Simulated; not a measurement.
# YRh3BTl3In3, a composed functional: a self-consistent calculation at fixed positions

Program: an electronic-structure code (development build), plane waves with its own PAW datasets. The cell is a stack of two films. It was generated, and needn't be a real material.

## Input

Lengths are in Å, energies in eV and positions fractional. Keys for the starting density, mixing and convergence are left out.

```yaml
crystal:
  lattice:
    - [3.947299, 0.002526, -0.104066]
    - [-0.002526, -3.905086, -0.001688]
    - [-0.41253, 0.00669, 15.45126]
  atoms:
    - { symbol: "Y", position: [0.272905, 0.304621, 0.075096] }
    - { symbol: Rh, position: [0.729729, 0.811473, 0.070302] }
    - { symbol: Rh, position: [0.760817, 0.331631, 0.224664] }
    - { symbol: Rh, position: [0.246416, 0.801912, 0.215396] }
    - { symbol: B, position: [0.706907, 0.766961, 0.212121] }
    - { symbol: Tl, position: [0.064063, 0.509417, 0.466785] }
    - { symbol: Tl, position: [0.088688, 0.519182, 0.685656] }
    - { symbol: Tl, position: [0.018697, 0.495712, 0.900761] }
    - { symbol: In, position: [0.560991, 0.98757, 0.361391] }
    - { symbol: In, position: [0.56493, 0.999424, 0.580604] }
    - { symbol: In, position: [0.578512, 0.017523, 0.803122] }
kpoints:
  mp_grid: { grid: [5, 5, 2], shift: [0.0, 0.0, 0.0] }
magnetization:
  spin_polarized: false
scf:
  occupations: { method: fermi_dirac, width: 0.1007 }
  lower_state_search: "off"
hamiltonian:
  pseudopotentials: { kind: paw }
  xc: { exchange: pbe, correlation: pbe }
basis:
  ecutwfc: 420
```

## Result

- Free energy: -74338.7147 eV per cell, -6758.0650 eV per atom (its zero depends on the PAW datasets)
- Energy extrapolated to zero smearing: -74338.6257 eV per cell
- Valence electrons: 143
- k-points at the start of the run: 26
- Spin: not polarised

Electrons near each atom are the smooth valence density's integral over a sphere (radii in Å: Y 1.40, Rh 1.40, B 1.15, Tl 1.40, In 1.40). The spheres may overlap, only waves up to 11 Å⁻¹ are summed, and the values aren't ionic charges.

| Atom | Electrons |
|---|---|
| Y 1 | 9.10 |
| Rh 2 | 16.35 |
| Rh 3 | 16.79 |
| Rh 4 | 16.76 |
| B 5 | 4.17 |
| Tl 6 | 11.29 |
| Tl 7 | 11.31 |
| Tl 8 | 11.34 |
| In 9 | 11.49 |
| In 10 | 11.39 |
| In 11 | 11.40 |

Long-wave Fourier components of the smooth valence density, as its integral over the cell times exp(-iG·r), in electrons:

| h k l | d, Å | Re | Im |
|---|---|---|---|
| 0 0 1 | 15.435 | 9.32 | -22.8 |
| 0 0 2 | 7.718 | -14.7 | -16.6 |
| 0 0 3 | 5.145 | -14.1 | 3.63 |
| 1 0 0 | 3.943 | -2.87 | 10.1 |
| 0 1 0 | 3.905 | 1.76 | 9.40 |
| 1 0 -1 | 3.870 | -0.94 | 0.06 |
| 0 0 4 | 3.859 | 3.02 | 0.10 |
| 0 1 -1 | 3.787 | -9.19 | 8.44 |
| 0 1 1 | 3.785 | 1.74 | 0.38 |
| 1 0 1 | 3.773 | 9.07 | 10.9 |
| 1 0 -2 | 3.589 | 5.71 | -1.74 |
| 0 1 -2 | 3.486 | -11.1 | 2.54 |
| 0 1 2 | 3.483 | 2.62 | 1.82 |
| 1 0 2 | 3.438 | 5.57 | 1.57 |

This state isn't known to be the ground state.
